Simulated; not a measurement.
# S4HgIn2, a composed functional: a self-consistent calculation at fixed positions

Program: an electronic-structure code (development build), plane waves with its own PAW datasets. The cell is a known structure type with other elements put in, at an estimated volume. It was generated, and needn't be a real material.

## Input

Lengths are in Å, energies in eV and positions fractional. Keys for the starting density, mixing and convergence are left out.

```yaml
crystal:
  lattice:
    - [0.0, 5.589687, 0.0]
    - [5.589687, 0.0, 0.0]
    - [2.794843, 2.794843, -5.721574]
  atoms:
    - { symbol: S, position: [0.367, 0.407, 0.726] }
    - { symbol: S, position: [0.593, 0.093, 0.274] }
    - { symbol: S, position: [0.907, 0.867, 0.726] }
    - { symbol: S, position: [0.133, 0.633, 0.274] }
    - { symbol: Hg, position: [0.0, 0.0, 0.0] }
    - { symbol: In, position: [0.75, 0.25, 0.5] }
    - { symbol: In, position: [0.5, 0.5, 0.0] }
kpoints:
  mp_grid: { grid: [2, 2, 2], shift: [0, 0, 0] }
magnetization:
  spin_polarized: false
scf:
  occupations: { method: fermi_dirac }
hamiltonian:
  pseudopotentials: { kind: paw }
  xc: { exchange: pbesol, correlation: pbesol, exx: { coeff: 0.245 } }
basis:
  ecutwfc: 420
```

## Result

The hybrid ran on the mesh above. Its free energy and density were then corrected to a 4×4×3 mesh, by adding the change that a PBEsol run showed between the two meshes.

- Free energy: -28370.4598 eV per cell, -4052.9228 eV per atom (its zero depends on the PAW datasets)
- Valence electrons: 70
- k-points at the start of the run: 4
- Spin: not polarised

Electrons near each atom are the smooth valence density's integral over a sphere (radii in Å: S 1.32, Hg 1.40, In 1.40). The spheres may overlap, only waves up to 11 Å⁻¹ are summed, and the values aren't ionic charges.

| Atom | Electrons |
|---|---|
| S 1 | 5.30 |
| S 2 | 5.30 |
| S 3 | 5.30 |
| S 4 | 5.30 |
| Hg 5 | 18.64 |
| In 6 | 11.48 |
| In 7 | 11.43 |

Long-wave Fourier components of the smooth valence density, as the integral over the cell of the density times exp(-iG·r), in electrons:

| h k l | d, Å | Re | Im |
|---|---|---|---|
| 0 0 1 | 5.722 | 14.3 | 0.00 |
| 0 1 0 | 5.022 | 6.33 | -8.49 |
| 0 1 1 | 5.022 | 6.33 | 8.49 |
| 1 0 0 | 5.022 | 6.33 | 8.49 |
| 1 0 1 | 5.022 | 6.33 | -8.49 |
| 1 1 1 | 3.953 | 14.7 | 0.00 |
| 1 -1 0 | 3.953 | 14.7 | 0.00 |
| 1 1 2 | 3.252 | 29.4 | -11.7 |
| 1 1 0 | 3.252 | 29.4 | 11.7 |
| 1 -1 1 | 3.252 | 29.4 | 11.7 |
| 1 -1 -1 | 3.252 | 29.4 | -11.7 |
| 0 1 2 | 3.151 | 5.21 | -8.44 |
| 1 0 2 | 3.151 | 5.21 | 8.44 |
| 0 1 -1 | 3.151 | 5.21 | 8.44 |

This state isn't known to be the ground state.
